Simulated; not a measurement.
# Ge14Cs2, r2SCAN: a self-consistent calculation at fixed positions

Program: an electronic-structure code (development build), plane waves with its own PAW datasets. The cell is a known structure type with other elements put in, then strained and with its atoms displaced. It was generated, and needn't be a real material.

## Input

Lengths are in Å, energies in eV and positions fractional. Keys for the starting density, mixing and convergence are left out.

```yaml
crystal:
  lattice:
    - [6.430579, -0.027817, 0.003843]
    - [-3.23938, 5.51956, -0.000772]
    - [-3.217699, 1.851068, 9.413833]
  atoms:
    - { symbol: Ge, position: [0.448846, 0.545305, 0.387785] }
    - { symbol: Ge, position: [0.609193, 0.492306, 0.621755] }
    - { symbol: Ge, position: [0.189945, 0.696096, 0.238873] }
    - { symbol: Ge, position: [0.279166, 0.242075, 0.227701] }
    - { symbol: Ge, position: [0.871716, 0.850279, 0.249405] }
    - { symbol: Ge, position: [0.80029, 0.284336, 0.766841] }
    - { symbol: Ge, position: [0.220064, 0.214539, 0.765879] }
    - { symbol: Ge, position: [0.773855, 0.798372, 0.763197] }
    - { symbol: Ge, position: [0.80965, 0.214672, 0.020794] }
    - { symbol: Ge, position: [0.846611, 0.5656, 0.074876] }
    - { symbol: Ge, position: [0.413746, 0.227997, 0.022888] }
    - { symbol: Ge, position: [0.138248, 0.792559, 0.944218] }
    - { symbol: Ge, position: [0.557249, 0.758671, 0.941864] }
    - { symbol: Ge, position: [0.203899, 0.434996, 0.944032] }
    - { symbol: Cs, position: [0.78807, 0.192067, 0.394357] }
    - { symbol: Cs, position: [0.213805, 0.773477, 0.561383] }
kpoints:
  mp_grid: { grid: [4, 4, 2], shift: [0.0, 0.0, 0.5] }
magnetization:
  spin_polarized: false
scf:
  occupations: { method: cold, width: 0.0164 }
  lower_state_search: "off"
hamiltonian:
  pseudopotentials: { kind: paw }
  xc: r2scan
basis:
  ecutwfc: 500
```

## Result

- Free energy: -71600.5453 eV per cell, -4475.0341 eV per atom (its zero depends on the PAW datasets)
- Energy extrapolated to zero smearing: -71600.5455 eV per cell
- Valence electrons: 214
- k-points at the start of the run: 16
- Spin: not polarised

Electrons near each atom are the smooth valence density's integral over a sphere (radii in Å: Ge 1.40, Cs 1.40). The spheres may overlap, only waves up to 11 Å⁻¹ are summed, and the values aren't ionic charges.

| Atom | Electrons |
|---|---|
| Ge 1 | 13.24 |
| Ge 2 | 13.41 |
| Ge 3 | 13.25 |
| Ge 4 | 13.02 |
| Ge 5 | 12.85 |
| Ge 6 | 13.23 |
| Ge 7 | 12.92 |
| Ge 8 | 13.09 |
| Ge 9 | 13.23 |
| Ge 10 | 13.63 |
| Ge 11 | 13.47 |
| Ge 12 | 13.35 |
| Ge 13 | 13.27 |
| Ge 14 | 13.77 |
| Cs 15 | 6.75 |
| Cs 16 | 6.73 |

Long-wave Fourier components of the smooth valence density, as its integral over the cell times exp(-iG·r), in electrons:

| h k l | d, Å | Re | Im |
|---|---|---|---|
| 0 0 1 | 9.415 | 49.3 | 2.91 |
| 1 -1 -1 | 5.468 | -6.84 | -4.75 |
| 1 0 0 | 5.430 | 1.32 | -0.60 |
| 0 1 0 | 5.403 | -27.6 | 0.25 |
| 1 -1 0 | 5.186 | 22.7 | -4.85 |
| 1 0 -1 | 5.149 | 31.4 | -0.28 |
| 0 1 1 | 5.130 | 13.3 | -6.95 |
| 0 0 2 | 4.708 | -5.54 | 10.3 |
| 1 -1 -2 | 4.373 | 6.49 | -0.96 |
| 1 0 1 | 4.357 | -3.13 | -9.16 |
| 0 1 -1 | 4.341 | -7.53 | -6.78 |
| 1 -1 1 | 3.969 | -18.1 | -0.20 |
| 1 0 -2 | 3.950 | -34.1 | 1.85 |
| 0 1 2 | 3.944 | -24.2 | 4.82 |

This state isn't known to be the ground state.
